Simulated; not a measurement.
# TlGe, RPBE: a self-consistent calculation at fixed positions

Program: an electronic-structure code (development build), plane waves with its own PAW datasets. The cell is a known structure type with other elements put in, at an estimated volume. It was generated, and needn't be a real material.

## Input

Lengths are in Å, energies in eV and positions fractional. Keys for the starting density, mixing and convergence are left out.

```yaml
crystal:
  lattice:
    - [3.595714, 0.0, 0.0]
    - [0.0, 3.595714, 0.0]
    - [0.0, 0.0, 3.595714]
  atoms:
    - { symbol: Tl, position: [0.0, 0.0, 0.0] }
    - { symbol: Ge, position: [0.5, 0.5, 0.5] }
kpoints:
  mp_grid: { grid: [5, 5, 5], shift: [0.5, 0.5, 0.5] }
magnetization:
  spin_polarized: false
scf:
  occupations: { method: fermi_dirac }
  lower_state_search: "off"
hamiltonian:
  pseudopotentials: { kind: paw }
  xc: rpbe
basis:
  ecutwfc: 420
```

## Result

- Free energy: -15759.0517 eV per cell, -7879.5258 eV per atom (its zero depends on the PAW datasets)
- Energy extrapolated to zero smearing: -15759.0390 eV per cell
- Valence electrons: 27
- k-points at the start of the run: 10
- Spin: not polarised

Electrons near each atom are the smooth valence density's integral over a sphere (radii in Å: Tl 1.40, Ge 1.40). The spheres may overlap, only waves up to 11 Å⁻¹ are summed, and the values aren't ionic charges.

| Atom | Electrons |
|---|---|
| Tl 1 | 11.38 |
| Ge 2 | 12.56 |

Long-wave Fourier components of the smooth valence density, as its integral over the cell times exp(-iG·r), in electrons:

| h k l | d, Å | Re | Im |
|---|---|---|---|
| 0 0 1 | 3.596 | -2.36 | 0.00 |
| 0 1 0 | 3.596 | -2.36 | 0.00 |
| 1 0 0 | 3.596 | -2.36 | 0.00 |
| 0 1 1 | 2.543 | 14.3 | 0.00 |
| 0 1 -1 | 2.543 | 14.3 | 0.00 |
| 1 0 1 | 2.543 | 14.3 | 0.00 |
| 1 0 -1 | 2.543 | 14.3 | 0.00 |
| 1 1 0 | 2.543 | 14.3 | 0.00 |
| 1 -1 0 | 2.543 | 14.3 | 0.00 |
| 1 1 1 | 2.076 | -3.39 | 0.00 |
| 1 1 -1 | 2.076 | -3.39 | 0.00 |
| 1 -1 1 | 2.076 | -3.39 | 0.00 |
| 1 -1 -1 | 2.076 | -3.39 | 0.00 |
| 0 0 2 | 1.798 | 9.71 | 0.00 |

This state isn't known to be the ground state.
